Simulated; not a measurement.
# Fe6W2, LDA with spin-orbit coupling: a self-consistent calculation at fixed positions

Program: an electronic-structure code (development build), plane waves with its own PAW datasets. The cell is a known structure type with other elements put in, at an estimated volume. It was generated, and needn't be a real material.

## Input

Lengths are in Å, energies in eV and positions fractional. Keys for the starting density, mixing and convergence are left out.

```yaml
crystal:
  lattice:
    - [2.614283, 4.528071, 0.0]
    - [-2.614283, 4.528071, 0.0]
    - [0.0, 0.0, 4.207362]
  atoms:
    - { symbol: Fe, position: [0.833, 0.833, 0.25], spin: 4, spin_axis: [1.0, 0.0, 0.0] }
    - { symbol: Fe, position: [0.167, 0.666, 0.75], spin: 4, spin_axis: [-0.5, 0.86602, 0.0] }
    - { symbol: Fe, position: [0.334, 0.833, 0.25], spin: 4, spin_axis: [-0.49999, -0.86603, 0.0] }
    - { symbol: Fe, position: [0.167, 0.167, 0.75], spin: 4, spin_axis: [1.0, 1.0e-05, 0.0] }
    - { symbol: Fe, position: [0.833, 0.334, 0.25], spin: 4, spin_axis: [-0.50002, 0.86602, 0.0] }
    - { symbol: Fe, position: [0.666, 0.167, 0.75], spin: 4, spin_axis: [-0.49998, -0.86604, 0.0] }
    - { symbol: W, position: [0.3333, 0.3334, 0.25], spin: 1, spin_axis: [1.0, 3.0e-05, 0.0] }
    - { symbol: W, position: [0.6666, 0.6667, 0.75], spin: 1, spin_axis: [-0.50003, 0.86601, 0.0] }
kpoints:
  mp_grid: { grid: [4, 4, 4], shift: [0.0, 0.0, 0.0] }
magnetization:
  noncollinear: true
  spin_orbit: true
scf:
  occupations: { method: fermi_dirac }
hamiltonian:
  pseudopotentials: { kind: paw_fr }
  xc: lda
basis:
  ecutwfc: 420
```

## Result

- Free energy: -46827.5736 eV per cell, -5853.4467 eV per atom (its zero depends on the PAW datasets)
- Energy extrapolated to zero smearing: -46827.3796 eV per cell
- Valence electrons: 124
- k-points at the start of the run: 40
- Spin: spinor wavefunctions
- Total spin moment of the cell: about (-0.2, 0.1, 0.0) μB

Electrons near each atom are the smooth valence density's integral over a sphere (radii in Å: Fe 1.40, W 1.40). The spheres may overlap, only waves up to 11 Å⁻¹ are summed, and the values aren't ionic charges. The spin moments are the program's own, under a smooth weight round each atom that overlaps its neighbours', so an atom can show some of a neighbour's spin and they needn't add up to the total.

| Atom | Electrons | Spin moment (x, y, z), μB |
|---|---|---|
| Fe 1 | 16.13 | 0.61, 0.02, 0.00 |
| Fe 2 | 16.13 | -0.33, 0.54, 0.00 |
| Fe 3 | 16.13 | -0.37, -0.54, 0.00 |
| Fe 4 | 16.13 | 0.61, 0.02, 0.00 |
| Fe 5 | 16.13 | -0.33, 0.54, 0.00 |
| Fe 6 | 16.13 | -0.37, -0.54, 0.00 |
| W 7 | 12.65 | 0.01, 0.00, 0.00 |
| W 8 | 12.65 | 0.01, 0.00, 0.00 |

Long-wave Fourier components of the smooth valence density, as its integral over the cell times exp(-iG·r), in electrons:

| h k l | d, Å | Re | Im |
|---|---|---|---|
| 1 1 0 | 4.528 | 3.12 | 0.00 |
| 0 1 0 | 4.528 | 3.12 | 0.00 |
| 1 0 0 | 4.528 | 3.12 | 0.00 |
| 1 1 1 | 3.082 | -7.21 | 0.00 |
| 1 1 -1 | 3.082 | 7.21 | 0.00 |
| 0 1 1 | 3.082 | 7.21 | 0.00 |
| 0 1 -1 | 3.082 | -7.21 | 0.00 |
| 1 0 1 | 3.082 | 7.21 | 0.00 |
| 1 0 -1 | 3.082 | -7.21 | 0.00 |
| 1 2 0 | 2.614 | -8.68 | 0.00 |
| 2 1 0 | 2.614 | -8.68 | 0.00 |
| 1 -1 0 | 2.614 | -8.68 | 0.01 |
| 2 2 0 | 2.264 | -33.0 | 0.00 |
| 0 2 0 | 2.264 | -33.0 | 0.00 |

This state isn't known to be the ground state.
